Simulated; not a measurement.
# Ti2Se2, PBE: a self-consistent calculation at fixed positions

Program: an electronic-structure code (development build), plane waves with its own PAW datasets. The cell is strained, with displaced atoms. It was generated, and needn't be a real material.

## Input

Lengths are in Å, energies in eV and positions fractional. Keys for the starting density, mixing and convergence are left out.

```yaml
crystal:
  lattice:
    - [3.600327, -0.05691, 0.009794]
    - [-1.849449, 3.208279, -0.012451]
    - [0.017119, -0.015247, 6.334132]
  atoms:
    - { symbol: Ti, position: [0.00197, 0.995077, 0.003265] }
    - { symbol: Ti, position: [0.005509, 0.997871, 0.49469] }
    - { symbol: Se, position: [0.349901, 0.68386, 0.252228] }
    - { symbol: Se, position: [0.65087, 0.337912, 0.752244] }
kpoints:
  mp_grid: { grid: [6, 6, 3], shift: [0.0, 0.0, 0.0] }
magnetization:
  spin_polarized: false
scf:
  occupations: { method: fermi_dirac }
  lower_state_search: "off"
hamiltonian:
  pseudopotentials: { kind: paw }
  xc: pbe
basis:
  ecutwfc: 420
```

## Result

- Free energy: -15941.6565 eV per cell, -3985.4141 eV per atom (its zero depends on the PAW datasets)
- Energy extrapolated to zero smearing: -15941.5933 eV per cell
- Valence electrons: 56
- k-points at the start of the run: 56
- Spin: not polarised

Electrons near each atom are the smooth valence density's integral over a sphere (radii in Å: Ti 1.40, Se 1.40). The spheres may overlap, only waves up to 11 Å⁻¹ are summed, and the values aren't ionic charges.

| Atom | Electrons |
|---|---|
| Ti 1 | 10.95 |
| Ti 2 | 10.95 |
| Se 3 | 15.31 |
| Se 4 | 15.27 |

Long-wave Fourier components of the smooth valence density, as its integral over the cell times exp(-iG·r), in electrons:

| h k l | d, Å | Re | Im |
|---|---|---|---|
| 0 0 1 | 6.334 | 0.01 | -0.57 |
| 0 1 0 | 3.179 | 4.81 | 1.07 |
| 1 -1 0 | 3.175 | 5.24 | -1.37 |
| 0 0 2 | 3.167 | -7.41 | 0.84 |
| 1 0 0 | 3.091 | 1.94 | -0.32 |
| 0 1 -1 | 2.846 | -18.6 | 1.53 |
| 1 -1 1 | 2.846 | 18.8 | 0.63 |
| 0 1 1 | 2.836 | 18.5 | -1.80 |
| 1 -1 -1 | 2.830 | -18.6 | -1.09 |
| 1 0 1 | 2.780 | -16.7 | 0.05 |
| 1 0 -1 | 2.775 | 16.7 | 0.73 |
| 1 -1 2 | 2.250 | 18.8 | -0.08 |
| 0 1 -2 | 2.249 | 19.2 | -0.22 |
| 0 1 2 | 2.238 | 19.0 | -0.39 |

This state isn't known to be the ground state.
